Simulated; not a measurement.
# Rh2O4, PBEsol +U with spin-orbit coupling: a self-consistent calculation at fixed positions

Program: an electronic-structure code (development build), plane waves with its own PAW datasets. The cell is a known structure type with other elements put in, at an estimated volume. It was generated, and needn't be a real material.

## Input

Lengths are in Å, energies in eV and positions fractional. Keys for the starting density, mixing and convergence are left out.

```yaml
crystal:
  lattice:
    - [4.66816598, 0.0, 0.0]
    - [0.0, 4.66816598, 0.0]
    - [0.0, 0.0, 3.06862673]
  atoms:
    - { symbol: Rh, position: [0.0, 0.0, 0.0] }
    - { symbol: Rh, position: [0.5, 0.5, 0.5] }
    - { symbol: O, position: [0.304, 0.304, 0.0] }
    - { symbol: O, position: [0.696, 0.696, 0.0] }
    - { symbol: O, position: [0.804, 0.196, 0.5] }
    - { symbol: O, position: [0.196, 0.804, 0.5] }
kpoints:
  mp_grid: { grid: [4, 4, 6], shift: [0.0, 0.0, 0.0] }
magnetization:
  noncollinear: true
  spin_orbit: true
scf:
  occupations: { method: fermi_dirac }
hamiltonian:
  pseudopotentials: { kind: paw_fr }
  xc: pbesol
  hubbard:
    projectors: all-electron-ortho-atomic
    sites: [{ species: Rh, l: d, u_eff: 3.43 }]
basis:
  ecutwfc: 420
```

## Result

- Free energy: -14914.2347 eV per cell, -2485.7058 eV per atom (its zero depends on the PAW datasets)
- Energy extrapolated to zero smearing: -14914.1674 eV per cell
- Valence electrons: 58
- k-points at the start of the run: 24
- Spin: spinor wavefunctions, with every site's spin moment under 0.01 μB

Electrons near each atom are the smooth valence density's integral over a sphere (radii in Å: Rh 1.40, O 0.95). The spheres may overlap, only waves up to 11 Å⁻¹ are summed, and the values aren't ionic charges.

| Atom | Electrons |
|---|---|
| Rh 1 | 16.70 |
| Rh 2 | 16.70 |
| O 3 | 5.61 |
| O 4 | 5.61 |
| O 5 | 5.61 |
| O 6 | 5.61 |

Eigenvalues of the Hubbard occupation matrices (spin and orbital together):

- Rh 1 4d: 0.44 0.44 0.46 0.46 0.86 0.86 0.93 0.93 0.98 0.98
- Rh 2 4d: 0.44 0.44 0.46 0.46 0.86 0.86 0.93 0.93 0.98 0.98

Long-wave Fourier components of the smooth valence density, as its integral over the cell times exp(-iG·r), in electrons:

| h k l | d, Å | Re | Im |
|---|---|---|---|
| 1 1 0 | 3.301 | 24.5 | 0.00 |
| 1 -1 0 | 3.301 | 24.5 | 0.00 |
| 0 1 1 | 2.564 | 13.0 | 0.00 |
| 0 1 -1 | 2.564 | 13.0 | 0.00 |
| 1 0 1 | 2.564 | 13.0 | 0.00 |
| 1 0 -1 | 2.564 | 13.0 | 0.00 |
| 0 2 0 | 2.334 | 5.42 | 0.00 |
| 2 0 0 | 2.334 | 5.42 | 0.00 |
| 1 1 1 | 2.248 | -12.1 | 0.00 |
| 1 1 -1 | 2.248 | -12.1 | 0.00 |
| 1 -1 1 | 2.248 | 12.1 | 0.00 |
| 1 -1 -1 | 2.248 | 12.1 | 0.00 |
| 1 2 0 | 2.088 | 7.43 | 0.00 |
| 1 -2 0 | 2.088 | -7.43 | 0.00 |

A later search on this cell and these settings reached a lower state, so the state above isn't the ground state.
